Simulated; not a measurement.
# Sn2As4Zn2, a composed functional: a self-consistent calculation at fixed positions

Program: an electronic-structure code (development build), plane waves with its own PAW datasets. The cell matches entry 2310651 of the Crystallography Open Database, at 0.975 times its volume per atom.

## Input

Lengths are in Å, energies in eV and positions fractional. Keys for the starting density, mixing and convergence are left out.

```yaml
crystal:
  lattice:
    - [0.0, 5.801253, 0.0]
    - [5.801253, 0.0, 0.0]
    - [2.900627, 2.900627, -5.801253]
  atoms:
    - { symbol: Sn, position: [0.5, 0.5, 0.0] }
    - { symbol: Sn, position: [0.25, 0.75, 0.5] }
    - { symbol: As, position: [0.375, 0.362, 0.75] }
    - { symbol: As, position: [0.638, 0.125, 0.25] }
    - { symbol: As, position: [0.875, 0.888, 0.75] }
    - { symbol: As, position: [0.112, 0.625, 0.25] }
    - { symbol: Zn, position: [0.0, 0.0, 0.0] }
    - { symbol: Zn, position: [0.75, 0.25, 0.5] }
kpoints:
  mp_grid: { grid: [4, 4, 3], shift: [0.0, 0.0, 0.5] }
magnetization:
  spin_polarized: false
scf:
  occupations: { method: fermi_dirac, width: 0.0284 }
  lower_state_search: "off"
hamiltonian:
  pseudopotentials: { kind: paw }
  xc: { exchange: { rpw86: 0.36, slater: 0.64 }, correlation: lda }
basis:
  ecutwfc: 420
```

## Result

- Free energy: -37844.2542 eV per cell, -4730.5318 eV per atom (its zero depends on the PAW datasets)
- Energy extrapolated to zero smearing: -37844.2542 eV per cell
- Valence electrons: 112
- k-points at the start of the run: 17
- Spin: not polarised

Electrons near each atom are the smooth valence density's integral over a sphere (radii in Å: Sn 1.40, As 1.40, Zn 1.40). The spheres may overlap, only waves up to 11 Å⁻¹ are summed, and the values aren't ionic charges.

| Atom | Electrons |
|---|---|
| Sn 1 | 12.41 |
| Sn 2 | 12.41 |
| As 3 | 14.21 |
| As 4 | 14.21 |
| As 5 | 14.21 |
| As 6 | 14.21 |
| Zn 7 | 11.37 |
| Zn 8 | 11.37 |

Long-wave Fourier components of the smooth valence density, as its integral over the cell times exp(-iG·r), in electrons:

| h k l | d, Å | Re | Im |
|---|---|---|---|
| 0 1 0 | 5.189 | 0.67 | -0.67 |
| 0 1 1 | 5.189 | 0.67 | 0.67 |
| 1 0 0 | 5.189 | 0.67 | 0.67 |
| 1 0 1 | 5.189 | 0.67 | -0.67 |
| 1 1 0 | 3.349 | 35.7 | 43.1 |
| 1 1 2 | 3.349 | 35.7 | -43.1 |
| 1 -1 1 | 3.349 | 35.7 | 43.1 |
| 1 -1 -1 | 3.349 | 35.7 | -43.1 |
| 0 1 2 | 3.218 | -1.03 | 1.03 |
| 0 1 -1 | 3.218 | -1.03 | -1.03 |
| 1 0 2 | 3.218 | -1.03 | -1.03 |
| 1 0 -1 | 3.218 | -1.03 | 1.03 |
| 0 0 2 | 2.901 | -7.05 | 0.00 |
| 0 2 1 | 2.901 | -6.81 | 0.00 |

This state isn't known to be the ground state.
